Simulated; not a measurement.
# Ce3GaBr3, PBE: a self-consistent calculation at fixed positions

Program: an electronic-structure code (development build), plane waves with its own PAW datasets. The cell matches entry 8102915 of the Crystallography Open Database, at 1.008 times its volume per atom.

## Input

Lengths are in Å, energies in eV and positions fractional. Keys for the starting density, mixing and convergence are left out.

```yaml
crystal:
  lattice:
    - [6.019833, 0.0, 0.0]
    - [0.0, 6.019833, 0.0]
    - [0.0, 0.0, 6.019833]
  atoms:
    - { symbol: Ce, position: [0.5, 0.5, 0.0] }
    - { symbol: Ce, position: [0.0, 0.5, 0.5] }
    - { symbol: Ce, position: [0.5, 0.0, 0.5] }
    - { symbol: Ga, position: [0.5, 0.5, 0.5] }
    - { symbol: Br, position: [0.5, 0.0, 0.0] }
    - { symbol: Br, position: [0.0, 0.5, 0.0] }
    - { symbol: Br, position: [0.0, 0.0, 0.5] }
kpoints:
  mp_grid: { grid: [3, 3, 3], shift: [0.5, 0.5, 0.5] }
magnetization:
  spin_polarized: false
scf:
  occupations: { method: fermi_dirac }
  lower_state_search: "off"
hamiltonian:
  pseudopotentials: { kind: paw }
  xc: pbe
basis:
  ecutwfc: 420
```

## Result

- Free energy: -31867.8915 eV per cell, -4552.5559 eV per atom (its zero depends on the PAW datasets)
- Energy extrapolated to zero smearing: -31867.4708 eV per cell
- Valence electrons: 70
- k-points at the start of the run: 4
- Spin: not polarised

Electrons near each atom are the smooth valence density's integral over a sphere (radii in Å: Ce 1.40, Ga 1.40, Br 1.40). The spheres may overlap, only waves up to 11 Å⁻¹ are summed, and the values aren't ionic charges.

| Atom | Electrons |
|---|---|
| Ce 1 | 9.32 |
| Ce 2 | 9.32 |
| Ce 3 | 9.32 |
| Ga 4 | 12.18 |
| Br 5 | 6.16 |
| Br 6 | 6.16 |
| Br 7 | 6.16 |

Long-wave Fourier components of the smooth valence density, as its integral over the cell times exp(-iG·r), in electrons:

| h k l | d, Å | Re | Im |
|---|---|---|---|
| 0 0 1 | 6.020 | -15.5 | 0.00 |
| 0 1 0 | 6.020 | -15.5 | 0.00 |
| 1 0 0 | 6.020 | -15.5 | 0.00 |
| 0 1 1 | 4.257 | -0.72 | 0.00 |
| 0 1 -1 | 4.257 | -0.72 | 0.00 |
| 1 0 1 | 4.257 | -0.72 | 0.00 |
| 1 0 -1 | 4.257 | -0.72 | 0.00 |
| 1 1 0 | 4.257 | -0.72 | 0.00 |
| 1 -1 0 | 4.257 | -0.72 | 0.00 |
| 1 1 1 | 3.476 | -3.55 | 0.00 |
| 1 1 -1 | 3.476 | -3.55 | 0.00 |
| 1 -1 1 | 3.476 | -3.55 | 0.00 |
| 1 -1 -1 | 3.476 | -3.55 | 0.00 |
| 0 0 2 | 3.010 | 31.5 | 0.00 |

This state isn't known to be the ground state.
